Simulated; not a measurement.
# Ge4Ag3VBa2, r2SCAN: a self-consistent calculation at fixed positions

Program: an electronic-structure code (development build), plane waves with its own PAW datasets. The cell is a crystal's, with a point defect. It was generated, and needn't be a real material.

## Input

Lengths are in Å, energies in eV and positions fractional. Keys for the starting density, mixing and convergence are left out.

```yaml
crystal:
  lattice:
    - [-2.202439, 6.793322, 5.244234]
    - [4.477204, 0.001523, 0.02903]
    - [2.205485, 2.277384, -5.259565]
  atoms:
    - { symbol: Ge, position: [0.179205, 0.394291, 0.409848] }
    - { symbol: Ge, position: [0.696217, 0.406909, 0.952009] }
    - { symbol: Ge, position: [0.322797, 0.593047, 0.095185] }
    - { symbol: Ge, position: [0.792788, 0.6025, 0.5803] }
    - { symbol: Ag, position: [0.358719, 0.205359, 0.880762] }
    - { symbol: V, position: [0.857499, 0.244484, 0.404792] }
    - { symbol: Ag, position: [0.089909, 0.766558, 0.659106] }
    - { symbol: Ag, position: [0.641219, 0.768862, 0.103572] }
    - { symbol: Ba, position: [0.001823, 0.981289, 0.02216] }
    - { symbol: Ba, position: [0.489981, 0.009766, 0.511804] }
kpoints:
  mp_grid: { grid: [2, 4, 3], shift: [0.0, 0.0, 0.5] }
magnetization:
  spin_polarized: false
scf:
  occupations: { method: fermi_dirac }
  lower_state_search: "off"
hamiltonian:
  pseudopotentials: { kind: paw }
  xc: r2scan
basis:
  ecutwfc: 500
```

## Result

- Free energy: -54871.1828 eV per cell, -5487.1183 eV per atom (its zero depends on the PAW datasets)
- Energy extrapolated to zero smearing: -54871.0910 eV per cell
- Valence electrons: 146
- k-points at the start of the run: 14
- Spin: not polarised

Electrons near each atom are the smooth valence density's integral over a sphere (radii in Å: Ge 1.40, Ag 1.40, V 1.40, Ba 1.40). The spheres may overlap, only waves up to 11 Å⁻¹ are summed, and the values aren't ionic charges.

| Atom | Electrons |
|---|---|
| Ge 1 | 13.03 |
| Ge 2 | 13.21 |
| Ge 3 | 13.07 |
| Ge 4 | 13.24 |
| Ag 5 | 18.17 |
| V 6 | 11.98 |
| Ag 7 | 18.17 |
| Ag 8 | 18.29 |
| Ba 9 | 7.44 |
| Ba 10 | 7.39 |

Long-wave Fourier components of the smooth valence density, as its integral over the cell times exp(-iG·r), in electrons:

| h k l | d, Å | Re | Im |
|---|---|---|---|
| 1 0 0 | 8.322 | -0.89 | 0.65 |
| 0 0 1 | 5.564 | 7.99 | 4.56 |
| 1 0 -1 | 5.270 | -38.8 | -6.44 |
| 1 0 1 | 4.171 | -23.7 | 5.71 |
| 2 0 0 | 4.161 | -23.7 | -4.46 |
| 0 1 0 | 4.140 | -18.2 | 5.62 |
| 1 -1 -1 | 4.102 | -24.9 | 2.48 |
| 1 -1 0 | 3.952 | 7.09 | -8.99 |
| 0 1 1 | 3.938 | 1.05 | 6.84 |
| 2 0 -1 | 3.818 | -3.37 | -5.61 |
| 1 1 0 | 3.502 | -8.96 | 1.10 |
| 2 -1 -1 | 3.466 | -10.4 | 9.92 |
| 1 1 1 | 3.187 | -0.48 | -3.63 |
| 2 -1 0 | 3.185 | 0.58 | -5.20 |

This state isn't known to be the ground state.
